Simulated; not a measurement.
# LaBAl2Ru2Tl6Y2, r2SCAN: a self-consistent calculation at fixed positions

Program: an electronic-structure code (development build), plane waves with its own PAW datasets. The cell is a stack of two films. It was generated, and needn't be a real material.

## Input

Lengths are in Å, energies in eV and positions fractional. Keys for the starting density, mixing and convergence are left out.

```yaml
crystal:
  lattice:
    - [4.443533, -0.03008, -0.016407]
    - [0.03008, -4.480464, -0.01671]
    - [-0.059843, 0.06095, 16.324722]
  atoms:
    - { symbol: La, position: [0.884192, 0.295657, 0.188203] }
    - { symbol: B, position: [0.933842, 0.311115, 0.053825] }
    - { symbol: Al, position: [0.363766, 0.843862, 0.110374] }
    - { symbol: Al, position: [0.459497, 0.864992, 0.27054] }
    - { symbol: Ru, position: [0.436598, 0.311364, 0.037995] }
    - { symbol: Ru, position: [0.919329, 0.834437, 0.019035] }
    - { symbol: Tl, position: [0.253402, 0.060067, 0.449762] }
    - { symbol: Tl, position: [0.253174, 0.001168, 0.742328] }
    - { symbol: Tl, position: [0.750931, 0.076368, 0.57228] }
    - { symbol: Tl, position: [0.782297, 0.138278, 0.891773] }
    - { symbol: Tl, position: [0.770292, 0.703971, 0.427455] }
    - { symbol: Tl, position: [0.74031, 0.592249, 0.737809] }
    - { symbol: "Y", position: [0.312005, 0.581486, 0.587589] }
    - { symbol: "Y", position: [0.280434, 0.630059, 0.91154] }
kpoints:
  mp_grid: { grid: [4, 4, 2], shift: [0.5, 0.5, 0.0] }
magnetization:
  spin_polarized: false
scf:
  occupations: { method: fermi_dirac, width: 0.0386 }
  lower_state_search: "off"
hamiltonian:
  pseudopotentials: { kind: paw }
  xc: r2scan
basis:
  ecutwfc: 500
```

## Result

- Free energy: -95753.3355 eV per cell, -6839.5240 eV per atom (its zero depends on the PAW datasets)
- Energy extrapolated to zero smearing: -95753.3150 eV per cell
- Valence electrons: 152
- k-points at the start of the run: 16
- Spin: not polarised

Electrons near each atom are the smooth valence density's integral over a sphere (radii in Å: La 1.40, B 1.15, Al 1.40, Ru 1.40, Tl 1.40, Y 1.40). The spheres may overlap, only waves up to 11 Å⁻¹ are summed, and the values aren't ionic charges.

| Atom | Electrons |
|---|---|
| La 1 | 8.35 |
| B 2 | 2.96 |
| Al 3 | 2.31 |
| Al 4 | 1.86 |
| Ru 5 | 15.32 |
| Ru 6 | 15.34 |
| Tl 7 | 11.48 |
| Tl 8 | 11.40 |
| Tl 9 | 11.50 |
| Tl 10 | 11.51 |
| Tl 11 | 11.41 |
| Tl 12 | 11.39 |
| Y 13 | 8.89 |
| Y 14 | 9.08 |

Long-wave Fourier components of the smooth valence density, as its integral over the cell times exp(-iG·r), in electrons:

| h k l | d, Å | Re | Im |
|---|---|---|---|
| 0 0 1 | 16.324 | 12.9 | 19.5 |
| 0 0 2 | 8.162 | 33.0 | -4.81 |
| 0 0 3 | 5.441 | 5.60 | -15.7 |
| 0 1 0 | 4.480 | 11.4 | 1.29 |
| 1 0 0 | 4.443 | 1.88 | 9.60 |
| 0 1 -1 | 4.329 | 0.01 | -11.6 |
| 0 1 1 | 4.312 | -13.0 | -6.80 |
| 1 0 -1 | 4.295 | 3.09 | 5.50 |
| 1 0 1 | 4.279 | 5.94 | -2.36 |
| 0 0 4 | 4.081 | 17.1 | 4.33 |
| 0 1 -2 | 3.940 | 15.7 | -5.53 |
| 0 1 2 | 3.915 | -2.45 | 5.18 |
| 1 0 -2 | 3.914 | 0.08 | -3.49 |
| 1 0 2 | 3.890 | -1.10 | 1.74 |

This state isn't known to be the ground state.
